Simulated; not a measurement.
# CsBr, PBE: a self-consistent calculation at fixed positions

Program: an electronic-structure code (development build), plane waves with its own PAW datasets. The cell is a known structure type with other elements put in, at an estimated volume. It was generated, and needn't be a real material.

## Input

Lengths are in Å, energies in eV and positions fractional. Keys for the starting density, mixing and convergence are left out.

```yaml
crystal:
  lattice:
    - [0.0, 3.311639, 3.311639]
    - [3.311639, 0.0, 3.311639]
    - [3.311639, 3.311639, 0.0]
  atoms:
    - { symbol: Cs, position: [0.0, 0.0, 0.0] }
    - { symbol: Br, position: [0.5, 0.5, 0.5] }
kpoints:
  mp_grid: { grid: [5, 5, 5], shift: [0.0, 0.0, 0.0] }
magnetization:
  spin_polarized: false
scf:
  occupations: { method: fermi_dirac }
  lower_state_search: "off"
hamiltonian:
  pseudopotentials: { kind: paw }
  xc: pbe
basis:
  ecutwfc: 420
```

## Result

- Free energy: -8457.0617 eV per cell, -4228.5308 eV per atom (its zero depends on the PAW datasets)
- Energy extrapolated to zero smearing: -8457.0617 eV per cell
- Valence electrons: 16
- k-points at the start of the run: 10
- Spin: not polarised

Electrons near each atom are the smooth valence density's integral over a sphere (radii in Å: Cs 1.40, Br 1.40). The spheres may overlap, only waves up to 11 Å⁻¹ are summed, and the values aren't ionic charges.

| Atom | Electrons |
|---|---|
| Cs 1 | 6.75 |
| Br 2 | 6.18 |

Long-wave Fourier components of the smooth valence density, as its integral over the cell times exp(-iG·r), in electrons:

| h k l | d, Å | Re | Im |
|---|---|---|---|
| 0 1 0 | 3.824 | 0.27 | 0.00 |
| 1 0 0 | 3.824 | 0.27 | 0.00 |
| 1 1 1 | 3.824 | 0.27 | 0.00 |
| 0 0 1 | 3.824 | 0.27 | 0.00 |
| 0 1 1 | 3.312 | 7.11 | 0.00 |
| 1 0 1 | 3.312 | 7.11 | 0.00 |
| 1 1 0 | 3.312 | 7.11 | 0.00 |
| 1 1 2 | 2.342 | 2.98 | 0.00 |
| 1 -1 0 | 2.342 | 2.98 | 0.00 |
| 0 1 -1 | 2.342 | 2.98 | 0.00 |
| 1 0 -1 | 2.342 | 2.98 | 0.00 |
| 1 2 1 | 2.342 | 2.98 | 0.00 |
| 2 1 1 | 2.342 | 2.98 | 0.00 |
| 0 1 2 | 1.997 | -0.11 | 0.00 |

This state isn't known to be the ground state.
